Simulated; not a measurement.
# Rh4Ge4, a composed functional: a self-consistent calculation at fixed positions

Program: an electronic-structure code (development build), plane waves with its own PAW datasets. The cell is a known structure type with other elements put in, then strained and with its atoms displaced. It was generated, and needn't be a real material.

## Input

Lengths are in Å, energies in eV and positions fractional. Keys for the starting density, mixing and convergence are left out.

```yaml
crystal:
  lattice:
    - [4.841113, 0.013359, -0.033472]
    - [0.0133, 4.878403, 0.021135]
    - [2.251877, 0.029347, 5.249858]
  atoms:
    - { symbol: Rh, position: [0.203162, 0.854716, 0.122638] }
    - { symbol: Rh, position: [0.298828, 0.341505, 0.393699] }
    - { symbol: Rh, position: [0.799979, 0.130778, 0.932312] }
    - { symbol: Rh, position: [0.684781, 0.642032, 0.588765] }
    - { symbol: Ge, position: [0.179762, 0.851549, 0.612971] }
    - { symbol: Ge, position: [0.32016, 0.375457, 0.895347] }
    - { symbol: Ge, position: [0.793323, 0.158486, 0.40372] }
    - { symbol: Ge, position: [0.710374, 0.655682, 0.104739] }
kpoints:
  mp_grid: { grid: [4, 4, 4], shift: [0.5, 0.5, 0.5] }
magnetization:
  spin_polarized: false
scf:
  occupations: { method: fermi_dirac }
  lower_state_search: "off"
hamiltonian:
  pseudopotentials: { kind: paw }
  xc: { exchange: r2scan, correlation: pbe }
basis:
  ecutwfc: 500
```

## Result

- Free energy: -42870.9793 eV per cell, -5358.8724 eV per atom (its zero depends on the PAW datasets)
- Energy extrapolated to zero smearing: -42870.9419 eV per cell
- Valence electrons: 124
- k-points at the start of the run: 32
- Spin: not polarised

Electrons near each atom are the smooth valence density's integral over a sphere (radii in Å: Rh 1.40, Ge 1.40). The spheres may overlap, only waves up to 11 Å⁻¹ are summed, and the values aren't ionic charges.

| Atom | Electrons |
|---|---|
| Rh 1 | 16.32 |
| Rh 2 | 16.32 |
| Rh 3 | 16.38 |
| Rh 4 | 16.42 |
| Ge 5 | 13.05 |
| Ge 6 | 13.07 |
| Ge 7 | 13.10 |
| Ge 8 | 13.08 |

Long-wave Fourier components of the smooth valence density, as its integral over the cell times exp(-iG·r), in electrons:

| h k l | d, Å | Re | Im |
|---|---|---|---|
| 0 0 1 | 5.265 | -0.05 | -4.44 |
| 0 1 0 | 4.878 | 0.21 | 1.02 |
| 1 0 0 | 4.462 | -1.13 | 0.82 |
| 1 0 1 | 4.332 | -0.69 | 0.24 |
| 0 1 1 | 3.594 | 3.01 | -1.20 |
| 0 1 -1 | 3.563 | 6.19 | 2.50 |
| 1 1 0 | 3.295 | 18.0 | 2.46 |
| 1 -1 0 | 3.290 | 17.5 | -0.61 |
| 1 1 1 | 3.253 | 2.65 | 5.32 |
| 1 -1 1 | 3.225 | -4.96 | 5.22 |
| 1 0 -1 | 2.895 | 1.67 | 1.94 |
| 1 0 2 | 2.790 | 0.54 | 6.78 |
| 0 0 2 | 2.633 | 21.9 | -2.14 |
| 1 -1 -1 | 2.494 | -0.68 | 0.91 |

This state isn't known to be the ground state.
